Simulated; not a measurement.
# In2Ge2O7, a composed functional: a self-consistent calculation at fixed positions

Program: an electronic-structure code (development build), plane waves with its own PAW datasets. The cell is strained, with displaced atoms. It was generated, and needn't be a real material.

## Input

Lengths are in Å, energies in eV and positions fractional. Keys for the starting density, mixing and convergence are left out.

```yaml
crystal:
  lattice:
    - [3.292839, 4.375867, 0.010055]
    - [3.291996, -4.375228, -0.045963]
    - [1.080432, -0.030556, -4.809051]
  atoms:
    - { symbol: In, position: [0.296426, 0.670551, 0.997831] }
    - { symbol: In, position: [0.695145, 0.303551, 0.007511] }
    - { symbol: Ge, position: [0.236155, 0.245146, 0.59775] }
    - { symbol: Ge, position: [0.780361, 0.771172, 0.414652] }
    - { symbol: O, position: [0.007806, 0.001887, 0.485897] }
    - { symbol: O, position: [0.421143, 0.410197, 0.262789] }
    - { symbol: O, position: [0.615996, 0.598258, 0.722155] }
    - { symbol: O, position: [0.39306, 0.068651, 0.782624] }
    - { symbol: O, position: [0.918806, 0.557994, 0.219194] }
    - { symbol: O, position: [0.609099, 0.931119, 0.215384] }
    - { symbol: O, position: [0.069727, 0.411893, 0.77251] }
kpoints:
  mp_grid: { grid: [4, 4, 4], shift: [0.5, 0.0, 0.5] }
magnetization:
  spin_polarized: false
scf:
  occupations: { method: fermi_dirac, width: 0.0147 }
  lower_state_search: "off"
hamiltonian:
  pseudopotentials: { kind: paw }
  xc: { exchange: { pbe: 0.17, rpw86: 0.83 }, correlation: lyp }
basis:
  ecutwfc: 420
```

## Result

- Free energy: -23920.1759 eV per cell, -2174.5614 eV per atom (its zero depends on the PAW datasets)
- Energy extrapolated to zero smearing: -23920.1759 eV per cell
- Valence electrons: 96
- k-points at the start of the run: 32
- Spin: not polarised

Electrons near each atom are the smooth valence density's integral over a sphere (radii in Å: In 1.40, Ge 1.40, O 0.95). The spheres may overlap, only waves up to 11 Å⁻¹ are summed, and the values aren't ionic charges.

| Atom | Electrons |
|---|---|
| In 1 | 11.58 |
| In 2 | 11.73 |
| Ge 3 | 15.13 |
| Ge 4 | 15.47 |
| O 5 | 5.98 |
| O 6 | 5.83 |
| O 7 | 5.89 |
| O 8 | 5.80 |
| O 9 | 5.77 |
| O 10 | 5.80 |
| O 11 | 5.86 |

Long-wave Fourier components of the smooth valence density, as its integral over the cell times exp(-iG·r), in electrons:

| h k l | d, Å | Re | Im |
|---|---|---|---|
| 1 0 0 | 5.182 | -5.45 | 0.89 |
| 0 1 0 | 5.167 | -9.83 | -1.52 |
| 0 0 1 | 4.803 | -2.10 | -0.11 |
| 1 -1 0 | 4.375 | 13.0 | -0.01 |
| 0 1 1 | 3.904 | 1.62 | -1.50 |
| 1 0 1 | 3.874 | 4.69 | -0.36 |
| 1 -1 -1 | 3.255 | -36.1 | 0.18 |
| 1 0 -1 | 3.252 | -27.0 | -0.39 |
| 0 1 -1 | 3.228 | -24.1 | -0.78 |
| 1 -1 1 | 3.214 | -35.7 | 1.61 |
| 1 1 0 | 3.208 | -13.9 | 1.70 |
| 1 1 1 | 2.997 | 34.4 | -2.29 |
| 2 -1 0 | 2.658 | 9.58 | 0.58 |
| 1 -2 0 | 2.652 | 11.0 | -1.58 |

This state isn't known to be the ground state.
